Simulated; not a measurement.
# F6N2Sn4, r2SCAN: a self-consistent calculation at fixed positions

Program: an electronic-structure code (development build), plane waves with its own PAW datasets. The cell is a known structure type with other elements put in, then strained and with its atoms displaced. It was generated, and needn't be a real material.

## Input

Lengths are in Å, energies in eV and positions fractional. Keys for the starting density, mixing and convergence are left out.

```yaml
crystal:
  lattice:
    - [-0.037788, 3.870542, -0.056932]
    - [5.983564, -1.993634, 0.125269]
    - [-0.133927, 0.121652, -8.486491]
  atoms:
    - { symbol: F, position: [0.212775, 0.411445, 0.454525] }
    - { symbol: F, position: [0.796323, 0.587315, 0.966998] }
    - { symbol: F, position: [0.213036, 0.413903, 0.038926] }
    - { symbol: F, position: [0.79636, 0.585937, 0.54178] }
    - { symbol: "N", position: [0.02688, 0.034372, 0.754145] }
    - { symbol: "N", position: [0.974452, 0.965672, 0.259554] }
    - { symbol: F, position: [0.267922, 0.580923, 0.753002] }
    - { symbol: F, position: [0.710372, 0.425332, 0.249653] }
    - { symbol: Sn, position: [0.370867, 0.737088, 0.561893] }
    - { symbol: Sn, position: [0.650637, 0.279417, 0.06622] }
    - { symbol: Sn, position: [0.372648, 0.724186, 0.938831] }
    - { symbol: Sn, position: [0.630755, 0.275839, 0.432782] }
kpoints:
  mp_grid: { grid: [5, 3, 2], shift: [0.5, 0.5, 0.5] }
magnetization:
  spin_polarized: false
scf:
  occupations: { method: fermi_dirac }
  lower_state_search: "off"
hamiltonian:
  pseudopotentials: { kind: paw }
  xc: r2scan
basis:
  ecutwfc: 500
```

## Result

- Free energy: -29768.8366 eV per cell, -2480.7364 eV per atom (its zero depends on the PAW datasets)
- Energy extrapolated to zero smearing: -29768.7065 eV per cell
- Valence electrons: 108
- k-points at the start of the run: 15
- Spin: not polarised

Electrons near each atom are the smooth valence density's integral over a sphere (radii in Å: F 0.96, N 1.02, Sn 1.40). The spheres may overlap, only waves up to 11 Å⁻¹ are summed, and the values aren't ionic charges.

| Atom | Electrons |
|---|---|
| F 1 | 6.86 |
| F 2 | 6.87 |
| F 3 | 6.87 |
| F 4 | 6.86 |
| N 5 | 4.23 |
| N 6 | 4.23 |
| F 7 | 6.98 |
| F 8 | 7.03 |
| Sn 9 | 12.44 |
| Sn 10 | 12.88 |
| Sn 11 | 12.79 |
| Sn 12 | 12.71 |

Long-wave Fourier components of the smooth valence density, as its integral over the cell times exp(-iG·r), in electrons:

| h k l | d, Å | Re | Im |
|---|---|---|---|
| 0 0 1 | 8.481 | 0.20 | -1.14 |
| 0 1 0 | 5.962 | -31.3 | 0.33 |
| 0 1 -1 | 4.951 | 22.7 | -0.91 |
| 0 1 1 | 4.806 | -25.3 | 0.97 |
| 0 0 2 | 4.240 | 29.3 | 0.77 |
| 1 -1 0 | 3.700 | -13.5 | -0.21 |
| 1 0 0 | 3.660 | -13.3 | 0.60 |
| 0 1 -2 | 3.508 | -18.5 | 0.59 |
| 1 -1 1 | 3.439 | -16.8 | 0.40 |
| 0 1 2 | 3.405 | -17.0 | 1.11 |
| 1 0 1 | 3.382 | 17.8 | 1.38 |
| 1 -1 -1 | 3.346 | 16.0 | 1.87 |
| 1 0 -1 | 3.339 | -16.6 | -0.24 |
| 0 2 0 | 2.981 | -8.76 | 1.38 |

This state isn't known to be the ground state.
